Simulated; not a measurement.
# Ni3HfSi4Ti4, a composed functional: a self-consistent calculation at fixed positions

Program: an electronic-structure code (development build), plane waves with its own PAW datasets. The cell is a crystal's, with a point defect. It was generated, and needn't be a real material.

## Input

Lengths are in Å, energies in eV and positions fractional. Keys for the starting density, mixing and convergence are left out.

```yaml
crystal:
  lattice:
    - [6.293959, 0.000473, 0.000535]
    - [0.00054, 7.12967, 0.02775]
    - [0.000319, 0.014512, 3.746756]
  atoms:
    - { symbol: Ni, position: [0.154363, 0.556776, 0.235462] }
    - { symbol: Ni, position: [0.862698, 0.441304, 0.746446] }
    - { symbol: Hf, position: [0.640447, 0.942484, 0.264982] }
    - { symbol: Ni, position: [0.361723, 0.056307, 0.746263] }
    - { symbol: Si, position: [0.767003, 0.628855, 0.228816] }
    - { symbol: Si, position: [0.230194, 0.384975, 0.751947] }
    - { symbol: Si, position: [0.253703, 0.874874, 0.256325] }
    - { symbol: Si, position: [0.744588, 0.129469, 0.757401] }
    - { symbol: Ti, position: [0.015859, 0.180314, 0.248455] }
    - { symbol: Ti, position: [0.986972, 0.817205, 0.737757] }
    - { symbol: Ti, position: [0.522639, 0.322592, 0.251571] }
    - { symbol: Ti, position: [0.476755, 0.685595, 0.740324] }
kpoints:
  mp_grid: { grid: [3, 3, 5], shift: [0.5, 0.5, 0.0] }
magnetization:
  spin_polarized: false
scf:
  occupations: { method: fermi_dirac, width: 0.0337 }
  lower_state_search: "off"
hamiltonian:
  pseudopotentials: { kind: paw }
  xc: { exchange: r2scan, correlation: pbe }
basis:
  ecutwfc: 500
```

## Result

- Free energy: -45845.1350 eV per cell, -3820.4279 eV per atom (its zero depends on the PAW datasets)
- Energy extrapolated to zero smearing: -45845.1225 eV per cell
- Valence electrons: 144
- k-points at the start of the run: 23
- Spin: not polarised

Electrons near each atom are the smooth valence density's integral over a sphere (radii in Å: Ni 1.38, Hf 1.40, Si 1.40, Ti 1.40). The spheres may overlap, only waves up to 11 Å⁻¹ are summed, and the values aren't ionic charges.

| Atom | Electrons |
|---|---|
| Ni 1 | 18.04 |
| Ni 2 | 18.00 |
| Hf 3 | 24.74 |
| Ni 4 | 18.04 |
| Si 5 | 3.92 |
| Si 6 | 3.81 |
| Si 7 | 3.96 |
| Si 8 | 4.11 |
| Ti 9 | 10.88 |
| Ti 10 | 10.93 |
| Ti 11 | 10.82 |
| Ti 12 | 10.94 |

Long-wave Fourier components of the smooth valence density, as its integral over the cell times exp(-iG·r), in electrons:

| h k l | d, Å | Re | Im |
|---|---|---|---|
| 0 1 0 | 7.130 | 6.40 | 2.85 |
| 1 0 0 | 6.294 | -4.68 | 4.02 |
| 1 1 0 | 4.719 | -25.5 | 3.29 |
| 1 -1 0 | 4.718 | -25.2 | 7.37 |
| 0 0 1 | 3.747 | -2.09 | -4.81 |
| 0 2 0 | 3.565 | 26.3 | 3.92 |
| 0 1 1 | 3.327 | -5.80 | -4.75 |
| 0 1 -1 | 3.306 | -0.28 | 2.95 |
| 1 0 1 | 3.220 | 5.17 | 1.59 |
| 1 0 -1 | 3.219 | -1.41 | -5.76 |
| 2 0 0 | 3.147 | 11.2 | -3.36 |
| 1 2 0 | 3.102 | -31.1 | -0.04 |
| 1 -2 0 | 3.102 | 25.5 | 2.62 |
| 1 1 1 | 2.942 | 37.6 | 2.16 |

This state isn't known to be the ground state.
